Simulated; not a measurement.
# Ag2Li4Re2GaAs, r2SCAN: a self-consistent calculation at fixed positions

Program: an electronic-structure code (development build), plane waves with its own PAW datasets. The cell is a stack of two films. It was generated, and needn't be a real material.

## Input

Lengths are in Å, energies in eV and positions fractional. Keys for the starting density, mixing and convergence are left out.

```yaml
crystal:
  lattice:
    - [4.265638, -0.005234, 0.000772]
    - [2.128286, 3.585025, 0.019215]
    - [0.002171, 0.061111, 11.748264]
  atoms:
    - { symbol: Ag, position: [0.898029, 0.846254, 0.127684], spin: 0.0 }
    - { symbol: Ag, position: [0.287536, 0.1306, 0.454823], spin: 0.0 }
    - { symbol: Li, position: [0.580263, 0.46232, 0.293209], spin: 0.0 }
    - { symbol: Li, position: [0.934908, 0.80691, 0.612985], spin: 0.0 }
    - { symbol: Re, position: [0.201594, 0.173084, 0.196373], spin: 2.0 }
    - { symbol: Re, position: [0.610686, 0.45968, 0.536976], spin: 2.0 }
    - { symbol: Li, position: [0.611279, 0.463461, 0.050357], spin: 0.0 }
    - { symbol: Li, position: [0.931028, 0.802922, 0.36289], spin: 0.0 }
    - { symbol: Ga, position: [0.64027, 0.680228, 0.797299], spin: 0.0 }
    - { symbol: As, position: [0.961767, 0.957035, 0.862563], spin: 0.0 }
kpoints:
  mp_grid: { grid: [5, 5, 2], shift: [0.0, 0.5, 0.0] }
magnetization:
  spin_polarized: true
scf:
  occupations: { method: fermi_dirac }
hamiltonian:
  pseudopotentials: { kind: paw }
  xc: r2scan
basis:
  ecutwfc: 500
```

## Result

- Free energy: -46437.4994 eV per cell, -4643.7499 eV per atom (its zero depends on the PAW datasets)
- Energy extrapolated to zero smearing: -46437.4262 eV per cell
- Valence electrons: 108
- k-points at the start of the run: 26
- Spin: collinear
- Total spin moment of the cell: about 5.3 μB

Electrons near each atom are the smooth valence density's integral over a sphere (radii in Å: Ag 1.40, Li 1.40, Re 1.40, Ga 1.40, As 1.40). The spheres may overlap, only waves up to 11 Å⁻¹ are summed, and the values aren't ionic charges. The spin moments are the program's own, from other spheres that don't overlap.

| Atom | Electrons | Spin moment, μB |
|---|---|---|
| Ag 1 | 18.43 | 0.16 |
| Ag 2 | 18.35 | 0.18 |
| Li 3 | 3.01 | 0.02 |
| Li 4 | 2.94 | 0.09 |
| Re 5 | 13.52 | 1.67 |
| Re 6 | 13.44 | 2.12 |
| Li 7 | 2.87 | -0.02 |
| Li 8 | 2.92 | -0.04 |
| Ga 9 | 11.97 | -0.03 |
| As 10 | 14.04 | 0.00 |

Long-wave Fourier components of the smooth valence density, as its integral over the cell times exp(-iG·r), in electrons:

| h k l | d, Å | Re | Im |
|---|---|---|---|
| 0 0 1 | 11.748 | -3.09 | -9.54 |
| 0 0 2 | 5.874 | 3.29 | -1.94 |
| 0 0 3 | 3.916 | -49.6 | -8.76 |
| 1 0 0 | 3.671 | 8.54 | 5.98 |
| 1 1 0 | 3.663 | -1.89 | -4.85 |
| 0 1 0 | 3.587 | 16.8 | 5.05 |
| 1 0 -1 | 3.509 | 36.1 | 20.9 |
| 1 1 1 | 3.502 | 13.7 | 28.4 |
| 1 0 1 | 3.499 | 5.02 | 6.28 |
| 1 1 -1 | 3.491 | 0.75 | 2.38 |
| 0 1 1 | 3.441 | -2.93 | 10.6 |
| 0 1 -1 | 3.421 | 22.9 | 26.4 |
| 1 0 -2 | 3.120 | -12.8 | -1.75 |
| 1 1 2 | 3.116 | 14.0 | 2.88 |

This state isn't known to be the ground state.
